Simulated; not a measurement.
# AgBiSe2Sb, revPBE: a self-consistent calculation at fixed positions

Program: an electronic-structure code (development build), plane waves with its own PAW datasets. The cell is a crystal's, with a point defect. It was generated, and needn't be a real material.

## Input

Lengths are in Å, energies in eV and positions fractional. Keys for the starting density, mixing and convergence are left out.

```yaml
crystal:
  lattice:
    - [1.386153, -4.439885, 0.023611]
    - [0.043628, 2.468583, -4.06131]
    - [6.057329, 4.303878, -0.193526]
  atoms:
    - { symbol: Ag, position: [0.983586, 0.994458, 0.005158] }
    - { symbol: Bi, position: [0.478824, 0.475696, 0.492406] }
    - { symbol: Se, position: [0.264303, 0.744632, 0.784264] }
    - { symbol: Se, position: [0.743611, 0.264946, 0.212938] }
    - { symbol: Sb, position: [0.151511, 0.868827, 0.463006] }
kpoints:
  mp_grid: { grid: [5, 5, 3], shift: [0.0, 0.5, 0.5] }
magnetization:
  spin_polarized: false
scf:
  occupations: { method: cold, width: 0.0103 }
  lower_state_search: "off"
hamiltonian:
  pseudopotentials: { kind: paw }
  xc: revpbe
basis:
  ecutwfc: 420
```

## Result

- Free energy: -37437.6901 eV per cell, -7487.5380 eV per atom (its zero depends on the PAW datasets)
- Energy extrapolated to zero smearing: -37437.6900 eV per cell
- Valence electrons: 81
- k-points at the start of the run: 38
- Spin: not polarised

Electrons near each atom are the smooth valence density's integral over a sphere (radii in Å: Ag 1.40, Bi 1.40, Se 1.40, Sb 1.40). The spheres may overlap, only waves up to 11 Å⁻¹ are summed, and the values aren't ionic charges.

| Atom | Electrons |
|---|---|
| Ag 1 | 17.81 |
| Bi 2 | 12.95 |
| Se 3 | 15.21 |
| Se 4 | 14.85 |
| Sb 5 | 13.56 |

Long-wave Fourier components of the smooth valence density, as its integral over the cell times exp(-iG·r), in electrons:

| h k l | d, Å | Re | Im |
|---|---|---|---|
| 0 0 1 | 6.904 | -1.82 | -4.22 |
| 0 1 0 | 4.028 | 10.7 | 6.98 |
| 1 -1 -1 | 3.995 | 6.92 | 11.9 |
| 1 0 0 | 3.971 | 9.42 | -8.49 |
| 0 1 1 | 3.856 | -5.58 | -6.73 |
| 1 -1 0 | 3.779 | -2.56 | -9.59 |
| 1 0 -1 | 3.742 | -4.36 | 13.3 |
| 0 0 2 | 3.452 | 10.2 | 4.08 |
| 1 -1 -2 | 3.207 | 37.2 | -6.77 |
| 1 0 1 | 3.205 | 36.2 | 8.24 |
| 0 1 -1 | 3.195 | 35.5 | -4.28 |
| 0 1 2 | 2.951 | -0.62 | 6.20 |
| 1 -1 1 | 2.895 | -2.81 | 8.72 |
| 1 0 -2 | 2.870 | -1.98 | -6.34 |

This state isn't known to be the ground state.
